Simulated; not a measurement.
# F12I2Se2, r2SCAN: a self-consistent calculation at fixed positions

Program: an electronic-structure code (development build), plane waves with its own PAW datasets. The cell is a known structure type with other elements put in, then strained and with its atoms displaced. It was generated, and needn't be a real material.

## Input

Lengths are in Å, energies in eV and positions fractional. Keys for the starting density, mixing and convergence are left out.

```yaml
crystal:
  lattice:
    - [7.659679, 0.15545, 0.135881]
    - [0.15545, 7.653153, 0.118656]
    - [0.083348, 0.072783, 4.838417]
  atoms:
    - { symbol: F, position: [0.199504, 0.65795, 0.136108] }
    - { symbol: F, position: [0.664312, 0.81239, 0.851863] }
    - { symbol: F, position: [0.82344, 0.308418, 0.171382] }
    - { symbol: F, position: [0.329267, 0.187949, 0.852659] }
    - { symbol: I, position: [0.99443, 0.489387, 0.189007] }
    - { symbol: I, position: [0.51079, 0.008551, 0.830847] }
    - { symbol: Se, position: [0.998491, 0.987043, 0.523526] }
    - { symbol: Se, position: [0.492166, 0.50919, 0.481064] }
    - { symbol: F, position: [0.318558, 0.569191, 0.689202] }
    - { symbol: F, position: [0.589189, 0.652696, 0.316928] }
    - { symbol: F, position: [0.656869, 0.428326, 0.726873] }
    - { symbol: F, position: [0.423131, 0.348959, 0.31653] }
    - { symbol: F, position: [0.843005, 0.936374, 0.308445] }
    - { symbol: F, position: [0.084139, 0.853983, 0.697833] }
    - { symbol: F, position: [0.138714, 0.050831, 0.288029] }
    - { symbol: F, position: [0.928787, 0.146236, 0.698714] }
kpoints:
  mp_grid: { grid: [3, 3, 4], shift: [0.0, 0.5, 0.5] }
magnetization:
  spin_polarized: false
scf:
  occupations: { method: fermi_dirac, width: 0.1077 }
  lower_state_search: "off"
hamiltonian:
  pseudopotentials: { kind: paw }
  xc: r2scan
basis:
  ecutwfc: 500
```

## Result

- Free energy: -35706.9846 eV per cell, -2231.6865 eV per atom (its zero depends on the PAW datasets)
- Energy extrapolated to zero smearing: -35706.7608 eV per cell
- Valence electrons: 150
- k-points at the start of the run: 18
- Spin: not polarised

Electrons near each atom are the smooth valence density's integral over a sphere (radii in Å: F 0.96, I 1.40, Se 1.40). The spheres may overlap, only waves up to 11 Å⁻¹ are summed, and the values aren't ionic charges.

| Atom | Electrons |
|---|---|
| F 1 | 6.70 |
| F 2 | 6.79 |
| F 3 | 6.74 |
| F 4 | 6.77 |
| I 5 | 15.14 |
| I 6 | 15.44 |
| Se 7 | 20.05 |
| Se 8 | 18.39 |
| F 9 | 6.77 |
| F 10 | 6.94 |
| F 11 | 6.68 |
| F 12 | 6.86 |
| F 13 | 6.79 |
| F 14 | 7.09 |
| F 15 | 6.84 |
| F 16 | 6.89 |

Long-wave Fourier components of the smooth valence density, as its integral over the cell times exp(-iG·r), in electrons:

| h k l | d, Å | Re | Im |
|---|---|---|---|
| 1 0 0 | 7.652 | 0.06 | 0.47 |
| 0 1 0 | 7.646 | -0.39 | -0.10 |
| 1 1 0 | 5.519 | 21.4 | 2.22 |
| 1 -1 0 | 5.304 | 19.3 | 3.38 |
| 0 0 1 | 4.835 | -15.4 | -0.04 |
| 1 0 1 | 4.151 | -1.09 | -20.6 |
| 0 1 1 | 4.142 | 0.30 | 23.0 |
| 0 1 -1 | 4.033 | 1.75 | -27.9 |
| 1 0 -1 | 4.026 | -3.34 | 20.8 |
| 2 0 0 | 3.826 | 35.6 | -0.67 |
| 0 2 0 | 3.823 | 41.1 | 0.29 |
| 1 1 1 | 3.722 | -45.8 | -1.18 |
| 1 -1 1 | 3.579 | -40.6 | -0.70 |
| 1 -1 -1 | 3.567 | -44.7 | -0.25 |

This state isn't known to be the ground state.
